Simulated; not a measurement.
# Ba4Ge2Al2N2, PBEsol: a self-consistent calculation at fixed positions

Program: an electronic-structure code (development build), plane waves with its own PAW datasets. The cell is a known structure type with other elements put in, then strained and with its atoms displaced. It was generated, and needn't be a real material.

## Input

Lengths are in Å, energies in eV and positions fractional. Keys for the starting density, mixing and convergence are left out.

```yaml
crystal:
  lattice:
    - [7.182207, -0.000808, -0.05144]
    - [-0.000469, 4.210545, 0.012181]
    - [-3.047135, 0.025836, 8.824826]
  atoms:
    - { symbol: Ba, position: [0.813426, 0.259292, 0.058558] }
    - { symbol: Ba, position: [0.206492, 0.719181, 0.003826] }
    - { symbol: Ba, position: [0.807872, 0.249516, 0.610875] }
    - { symbol: Ba, position: [0.192153, 0.752546, 0.373745] }
    - { symbol: Ge, position: [0.343496, 0.271018, 0.717542] }
    - { symbol: Ge, position: [0.657287, 0.750808, 0.302664] }
    - { symbol: Al, position: [0.475094, 0.303714, 0.239847] }
    - { symbol: Al, position: [0.522996, 0.75524, 0.755652] }
    - { symbol: "N", position: [0.178439, 0.221657, 0.136529] }
    - { symbol: "N", position: [0.826187, 0.753499, 0.808856] }
kpoints:
  mp_grid: { grid: [3, 4, 2], shift: [0.5, 0.5, 0.0] }
magnetization:
  spin_polarized: false
scf:
  occupations: { method: gaussian, width: 0.121 }
  lower_state_search: "off"
hamiltonian:
  pseudopotentials: { kind: paw }
  xc: pbesol
basis:
  ecutwfc: 420
```

## Result

- Free energy: -33768.4012 eV per cell, -3376.8401 eV per atom (its zero depends on the PAW datasets)
- Energy extrapolated to zero smearing: -33768.4007 eV per cell
- Valence electrons: 84
- k-points at the start of the run: 12
- Spin: not polarised

Electrons near each atom are the smooth valence density's integral over a sphere (radii in Å: Ba 1.40, Ge 1.40, Al 1.40, N 1.02). The spheres may overlap, only waves up to 11 Å⁻¹ are summed, and the values aren't ionic charges.

| Atom | Electrons |
|---|---|
| Ba 1 | 7.43 |
| Ba 2 | 7.54 |
| Ba 3 | 7.38 |
| Ba 4 | 7.37 |
| Ge 5 | 12.97 |
| Ge 6 | 13.07 |
| Al 7 | 2.36 |
| Al 8 | 2.23 |
| N 9 | 4.78 |
| N 10 | 4.61 |

Long-wave Fourier components of the smooth valence density, as its integral over the cell times exp(-iG·r), in electrons:

| h k l | d, Å | Re | Im |
|---|---|---|---|
| 0 0 1 | 8.803 | 2.23 | -2.47 |
| 1 0 0 | 6.772 | -3.70 | -0.37 |
| 1 0 -1 | 6.519 | 1.11 | -2.90 |
| 1 0 1 | 4.668 | 12.1 | -4.30 |
| 1 0 -2 | 4.425 | 18.0 | 1.66 |
| 0 0 2 | 4.401 | -15.5 | -3.09 |
| 0 1 0 | 4.210 | -2.32 | 0.14 |
| 0 1 1 | 3.807 | 16.8 | -3.42 |
| 0 1 -1 | 3.790 | -17.7 | -0.50 |
| 2 0 -1 | 3.586 | 24.9 | -0.48 |
| 1 1 0 | 3.578 | -6.95 | 0.70 |
| 1 -1 0 | 3.573 | 9.15 | 1.74 |
| 1 -1 -1 | 3.541 | -12.7 | -2.86 |
| 1 1 -1 | 3.533 | 15.7 | 2.30 |

This state isn't known to be the ground state.
